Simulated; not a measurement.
# Tl4Sr2, r2SCAN: a self-consistent calculation at fixed positions

Program: an electronic-structure code (development build), plane waves with its own PAW datasets. The cell is strained, with displaced atoms. It was generated, and needn't be a real material.

## Input

Lengths are in Å, energies in eV and positions fractional. Keys for the starting density, mixing and convergence are left out.

```yaml
crystal:
  lattice:
    - [2.442379, 4.27582, -0.169928]
    - [-2.646424, 4.393626, 0.08305]
    - [-0.40968, -0.08123, 8.019718]
  atoms:
    - { symbol: Tl, position: [0.329121, 0.361788, 0.466918] }
    - { symbol: Tl, position: [0.668932, 0.684129, 0.953023] }
    - { symbol: Tl, position: [0.367046, 0.321219, 0.054732] }
    - { symbol: Tl, position: [0.631013, 0.691985, 0.544874] }
    - { symbol: Sr, position: [0.003654, 0.005398, 0.248965] }
    - { symbol: Sr, position: [0.010805, 0.033068, 0.773638] }
kpoints:
  mp_grid: { grid: [4, 4, 3], shift: [0.0, 0.0, 0.5] }
magnetization:
  spin_polarized: false
scf:
  occupations: { method: fermi_dirac }
  lower_state_search: "off"
hamiltonian:
  pseudopotentials: { kind: paw }
  xc: r2scan
basis:
  ecutwfc: 500
```

## Result

- Free energy: -52946.6637 eV per cell, -8824.4439 eV per atom (its zero depends on the PAW datasets)
- Energy extrapolated to zero smearing: -52946.6430 eV per cell
- Valence electrons: 72
- k-points at the start of the run: 26
- Spin: not polarised

Electrons near each atom are the smooth valence density's integral over a sphere (radii in Å: Tl 1.40, Sr 1.40). The spheres may overlap, only waves up to 11 Å⁻¹ are summed, and the values aren't ionic charges.

| Atom | Electrons |
|---|---|
| Tl 1 | 11.41 |
| Tl 2 | 11.43 |
| Tl 3 | 11.43 |
| Tl 4 | 11.41 |
| Sr 5 | 8.06 |
| Sr 6 | 8.06 |

Long-wave Fourier components of the smooth valence density, as its integral over the cell times exp(-iG·r), in electrons:

| h k l | d, Å | Re | Im |
|---|---|---|---|
| 0 0 1 | 7.988 | 0.88 | 0.20 |
| 0 1 0 | 4.467 | -4.59 | 0.19 |
| 1 1 0 | 4.330 | -4.22 | -0.59 |
| 1 0 0 | 4.283 | -8.90 | -0.72 |
| 0 1 1 | 4.034 | -5.33 | -0.93 |
| 0 0 2 | 3.994 | 18.1 | -0.15 |
| 1 0 -1 | 3.938 | 8.74 | 2.68 |
| 1 1 -1 | 3.845 | -10.3 | 1.38 |
| 0 1 -1 | 3.777 | 9.99 | -1.61 |
| 1 1 1 | 3.770 | 9.30 | -0.84 |
| 1 0 1 | 3.630 | -6.15 | 2.27 |
| 0 1 2 | 3.099 | -22.1 | 3.38 |
| 1 0 -2 | 3.074 | -21.6 | -3.46 |
| 1 1 -2 | 2.971 | -20.6 | 1.26 |

This state isn't known to be the ground state.
